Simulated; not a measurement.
# K4Ni4Sb4F4, PBE: a self-consistent calculation at fixed positions

Program: an electronic-structure code (development build), plane waves with its own PAW datasets. The cell is a known structure type with other elements put in, at an estimated volume. It was generated, and needn't be a real material.

## Input

Lengths are in Å, energies in eV and positions fractional. Keys for the starting density, mixing and convergence are left out.

```yaml
crystal:
  lattice:
    - [4.36726388, 4.36726388, 0.0]
    - [0.0, 4.36726388, 9.28920877]
    - [4.36726388, 0.0, 9.28920877]
  atoms:
    - { symbol: K, position: [0.070675, 0.179325, 0.179325] }
    - { symbol: K, position: [0.570675, 0.679325, 0.679325] }
    - { symbol: K, position: [0.429325, 0.320675, 0.320675] }
    - { symbol: K, position: [0.929325, 0.820675, 0.820675] }
    - { symbol: Ni, position: [0.0, 0.75, 0.25], spin: 2.0 }
    - { symbol: Ni, position: [0.5, 0.25, 0.75], spin: 2.0 }
    - { symbol: Ni, position: [0.0, 0.25, 0.75], spin: -2.0 }
    - { symbol: Ni, position: [0.5, 0.75, 0.25], spin: -2.0 }
    - { symbol: Sb, position: [0.34257, 0.90743, 0.90743] }
    - { symbol: Sb, position: [0.84257, 0.40743, 0.40743] }
    - { symbol: Sb, position: [0.15743, 0.59257, 0.59257] }
    - { symbol: Sb, position: [0.65743, 0.09257, 0.09257] }
    - { symbol: F, position: [0.25, 0.5, 0.0] }
    - { symbol: F, position: [0.75, 0.0, 0.5] }
    - { symbol: F, position: [0.25, 0.0, 0.5] }
    - { symbol: F, position: [0.75, 0.5, 0.0] }
kpoints:
  mp_grid: { grid: [3, 3, 3], shift: [0.0, 0.5, 0.5] }
magnetization:
  spin_polarized: true
scf:
  occupations: { method: methfessel_paxton, width: 0.0208 }
hamiltonian:
  pseudopotentials: { kind: paw }
  xc: pbe
basis:
  ecutwfc: 420
```

## Result

- Free energy: -58685.5415 eV per cell, -3667.8463 eV per atom (its zero depends on the PAW datasets)
- Energy extrapolated to zero smearing: -58685.5414 eV per cell
- Valence electrons: 196
- k-points at the start of the run: 6
- Spin: collinear
- Total spin moment of the cell: about -0.2 μB

Electrons near each atom are the smooth valence density's integral over a sphere (radii in Å: K 1.40, Ni 1.38, Sb 1.40, F 0.96). The spheres may overlap, only waves up to 11 Å⁻¹ are summed, and the values aren't ionic charges. The spin moments are the program's own, from other spheres that don't overlap.

| Atom | Electrons | Spin moment, μB |
|---|---|---|
| K 1 | 7.89 | 0.00 |
| K 2 | 7.89 | 0.00 |
| K 3 | 7.89 | 0.00 |
| K 4 | 7.89 | 0.00 |
| Ni 5 | 17.24 | -0.03 |
| Ni 6 | 17.24 | -0.03 |
| Ni 7 | 17.24 | -0.03 |
| Ni 8 | 17.24 | -0.03 |
| Sb 9 | 12.91 | -0.01 |
| Sb 10 | 12.91 | -0.01 |
| Sb 11 | 12.91 | -0.01 |
| Sb 12 | 12.91 | -0.01 |
| F 13 | 6.66 | 0.00 |
| F 14 | 6.66 | 0.00 |
| F 15 | 6.66 | 0.00 |
| F 16 | 6.66 | 0.00 |

Long-wave Fourier components of the smooth valence density, as its integral over the cell times exp(-iG·r), in electrons:

| h k l | d, Å | Re | Im |
|---|---|---|---|
| 0 1 1 | 9.289 | 43.0 | 0.00 |
| 0 2 2 | 4.645 | 52.3 | 0.00 |
| 1 0 -1 | 3.952 | -19.8 | 0.00 |
| 1 1 2 | 3.952 | 19.8 | 0.00 |
| 1 -1 0 | 3.952 | -19.8 | 0.00 |
| 1 2 1 | 3.952 | 19.8 | 0.00 |
| 1 2 3 | 3.182 | 47.9 | 0.00 |
| 1 3 2 | 3.182 | 47.9 | 0.00 |
| 1 -1 -2 | 3.182 | -47.9 | 0.00 |
| 1 -2 -1 | 3.182 | -47.9 | 0.00 |
| 0 3 3 | 3.096 | 16.6 | 0.00 |
| 0 1 -1 | 3.088 | -20.7 | 0.00 |
| 2 1 1 | 3.088 | 20.7 | 0.00 |
| 0 0 2 | 2.930 | -30.4 | 0.00 |

This state isn't known to be the ground state.
